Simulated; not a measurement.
# Sr4Si6Ag2, r2SCAN: a self-consistent calculation at fixed positions

Program: an electronic-structure code (development build), plane waves with its own PAW datasets. The cell is a known structure type with other elements put in, then strained and with its atoms displaced. It was generated, and needn't be a real material.

## Input

Lengths are in Å, energies in eV and positions fractional. Keys for the starting density, mixing and convergence are left out.

```yaml
crystal:
  lattice:
    - [-4.12095, 7.332777, 0.158138]
    - [4.092116, 0.078348, 4.441873]
    - [4.424375, 7.508094, -0.189132]
  atoms:
    - { symbol: Sr, position: [0.264365, 0.523627, 0.740548] }
    - { symbol: Sr, position: [0.79895, 0.512317, 0.2151] }
    - { symbol: Sr, position: [0.259512, 0.518488, 0.256071] }
    - { symbol: Sr, position: [0.760895, 0.505639, 0.752199] }
    - { symbol: Si, position: [0.860342, 0.9936, 0.305924] }
    - { symbol: Si, position: [0.174867, 0.958383, 0.700747] }
    - { symbol: Si, position: [0.68398, 0.988138, 0.202301] }
    - { symbol: Si, position: [0.359272, 0.994998, 0.817271] }
    - { symbol: Si, position: [0.166468, 0.987653, 0.171164] }
    - { symbol: Si, position: [0.835653, 0.023886, 0.819224] }
    - { symbol: Ag, position: [0.7208, 0.021614, 0.625857] }
    - { symbol: Ag, position: [0.3583, 0.051626, 0.296282] }
kpoints:
  mp_grid: { grid: [3, 4, 3], shift: [0.0, 0.0, 0.0] }
magnetization:
  spin_polarized: false
scf:
  occupations: { method: fermi_dirac }
  lower_state_search: "off"
hamiltonian:
  pseudopotentials: { kind: paw }
  xc: r2scan
basis:
  ecutwfc: 500
```

## Result

- Free energy: -33266.5492 eV per cell, -2772.2124 eV per atom (its zero depends on the PAW datasets)
- Energy extrapolated to zero smearing: -33266.4997 eV per cell
- Valence electrons: 102
- k-points at the start of the run: 19
- Spin: not polarised

Electrons near each atom are the smooth valence density's integral over a sphere (radii in Å: Sr 1.40, Si 1.40, Ag 1.40). The spheres may overlap, only waves up to 11 Å⁻¹ are summed, and the values aren't ionic charges.

| Atom | Electrons |
|---|---|
| Sr 1 | 8.06 |
| Sr 2 | 8.07 |
| Sr 3 | 8.02 |
| Sr 4 | 8.03 |
| Si 5 | 3.71 |
| Si 6 | 3.34 |
| Si 7 | 3.47 |
| Si 8 | 3.39 |
| Si 9 | 3.47 |
| Si 10 | 3.25 |
| Ag 11 | 18.33 |
| Ag 12 | 18.22 |

Long-wave Fourier components of the smooth valence density, as its integral over the cell times exp(-iG·r), in electrons:

| h k l | d, Å | Re | Im |
|---|---|---|---|
| 1 0 1 | 7.416 | -15.6 | -0.76 |
| 0 0 1 | 6.039 | -12.9 | -4.01 |
| 1 0 0 | 5.897 | -8.82 | 3.18 |
| 0 1 1 | 5.633 | -17.9 | -0.73 |
| 1 -1 0 | 5.525 | -12.0 | 0.29 |
| 0 1 0 | 4.604 | 17.8 | -3.79 |
| 1 -1 -1 | 4.260 | 24.3 | -9.49 |
| 1 0 2 | 4.002 | 25.7 | 6.51 |
| 1 -1 1 | 3.915 | -16.1 | -6.60 |
| 1 1 1 | 3.909 | -11.5 | 3.18 |
| 2 0 1 | 3.879 | 25.9 | -7.39 |
| 1 1 2 | 3.873 | 23.8 | -0.38 |
| 2 -1 1 | 3.770 | 22.8 | -0.58 |
| 0 1 2 | 3.761 | 4.45 | -2.69 |

This state isn't known to be the ground state.
